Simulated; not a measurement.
# Ca2H2Br2, PBE: a self-consistent calculation at fixed positions

Program: an electronic-structure code (development build), plane waves with its own PAW datasets. The cell is a known structure type with other elements put in, then strained and with its atoms displaced. It was generated, and needn't be a real material.

## Input

Lengths are in Å, energies in eV and positions fractional. Keys for the starting density, mixing and convergence are left out.

```yaml
crystal:
  lattice:
    - [4.093808, -0.079591, 0.007557]
    - [-0.079591, 3.981328, -0.047152]
    - [0.013463, -0.084007, 7.296961]
  atoms:
    - { symbol: Ca, position: [0.997638, 0.516078, 0.13855] }
    - { symbol: Ca, position: [0.455624, 0.996882, 0.921869] }
    - { symbol: H, position: [0.070286, 0.973739, 0.981719] }
    - { symbol: H, position: [0.455304, 0.489343, 0.960696] }
    - { symbol: Br, position: [0.948091, 0.532791, 0.710686] }
    - { symbol: Br, position: [0.47381, 0.034209, 0.27742] }
kpoints:
  mp_grid: { grid: [5, 5, 3], shift: [0.0, 0.5, 0.0] }
magnetization:
  spin_polarized: false
scf:
  occupations: { method: fermi_dirac }
  lower_state_search: "off"
hamiltonian:
  pseudopotentials: { kind: paw }
  xc: pbe
basis:
  ecutwfc: 420
```

## Result

- Free energy: -9237.1561 eV per cell, -1539.5260 eV per atom (its zero depends on the PAW datasets)
- Energy extrapolated to zero smearing: -9237.1561 eV per cell
- Valence electrons: 36
- k-points at the start of the run: 38
- Spin: not polarised

Electrons near each atom are the smooth valence density's integral over a sphere (radii in Å: Ca 1.40, H 0.66, Br 1.40). The spheres may overlap, only waves up to 11 Å⁻¹ are summed, and the values aren't ionic charges.

| Atom | Electrons |
|---|---|
| Ca 1 | 8.48 |
| Ca 2 | 8.88 |
| H 3 | 0.77 |
| H 4 | 0.72 |
| Br 5 | 6.09 |
| Br 6 | 6.19 |

Long-wave Fourier components of the smooth valence density, as its integral over the cell times exp(-iG·r), in electrons:

| h k l | d, Å | Re | Im |
|---|---|---|---|
| 0 0 1 | 7.295 | 12.8 | -2.14 |
| 1 0 0 | 4.091 | 0.01 | -1.80 |
| 0 1 0 | 3.978 | 0.05 | 0.89 |
| 0 0 2 | 3.648 | -2.68 | -1.05 |
| 1 0 1 | 3.573 | -2.45 | -3.00 |
| 1 0 -1 | 3.564 | -0.78 | -1.68 |
| 0 1 -1 | 3.527 | 2.99 | 0.08 |
| 0 1 1 | 3.459 | 0.74 | 1.14 |
| 1 -1 0 | 2.910 | -14.1 | -4.65 |
| 1 1 0 | 2.798 | -13.7 | -1.20 |
| 1 0 2 | 2.727 | -1.55 | -12.9 |
| 1 -1 1 | 2.721 | -5.11 | 0.58 |
| 0 1 -2 | 2.720 | 2.88 | -10.9 |
| 1 0 -2 | 2.719 | -5.25 | 9.58 |

This state isn't known to be the ground state.
